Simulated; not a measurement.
# NdBi, PBE: a self-consistent calculation at fixed positions

Program: an electronic-structure code (development build), plane waves with its own PAW datasets. The cell matches entry 9008686 of the Crystallography Open Database, at 1.032 times its volume per atom.

## Input

Lengths are in Å, energies in eV and positions fractional. Keys for the starting density, mixing and convergence are left out.

```yaml
crystal:
  lattice:
    - [0.0, 3.246085, 3.246085]
    - [3.246085, 0.0, 3.246085]
    - [3.246085, 3.246085, 0.0]
  atoms:
    - { symbol: Nd, position: [0.0, 0.0, 0.0] }
    - { symbol: Bi, position: [0.5, 0.5, 0.5] }
kpoints:
  mp_grid: { grid: [5, 5, 5], shift: [0.0, 0.0, 0.0] }
magnetization:
  spin_polarized: false
scf:
  occupations: { method: fermi_dirac }
  lower_state_search: "off"
hamiltonian:
  pseudopotentials: { kind: paw }
  xc: pbe
basis:
  ecutwfc: 420
```

## Result

- Free energy: -19727.6978 eV per cell, -9863.8489 eV per atom (its zero depends on the PAW datasets)
- Energy extrapolated to zero smearing: -19727.3627 eV per cell
- Valence electrons: 29
- k-points at the start of the run: 10
- Spin: not polarised

Electrons near each atom are the smooth valence density's integral over a sphere (radii in Å: Nd 1.40, Bi 1.40). The spheres may overlap, only waves up to 11 Å⁻¹ are summed, and the values aren't ionic charges.

| Atom | Electrons |
|---|---|
| Nd 1 | 11.49 |
| Bi 2 | 13.04 |

Long-wave Fourier components of the smooth valence density, as its integral over the cell times exp(-iG·r), in electrons:

| h k l | d, Å | Re | Im |
|---|---|---|---|
| 0 1 0 | 3.748 | -1.53 | 0.00 |
| 1 0 0 | 3.748 | -1.53 | 0.00 |
| 0 0 1 | 3.748 | -1.53 | 0.00 |
| 1 1 1 | 3.748 | -1.53 | 0.00 |
| 1 1 0 | 3.246 | 15.7 | 0.00 |
| 0 1 1 | 3.246 | 15.7 | 0.00 |
| 1 0 1 | 3.246 | 15.7 | 0.00 |
| 1 -1 0 | 2.295 | 9.84 | 0.00 |
| 0 1 -1 | 2.295 | 9.84 | 0.00 |
| 1 0 -1 | 2.295 | 9.84 | 0.00 |
| 1 2 1 | 2.295 | 9.84 | 0.00 |
| 2 1 1 | 2.295 | 9.84 | 0.00 |
| 1 1 2 | 2.295 | 9.84 | 0.00 |
| 0 2 1 | 1.958 | -1.05 | 0.00 |

This state isn't known to be the ground state.
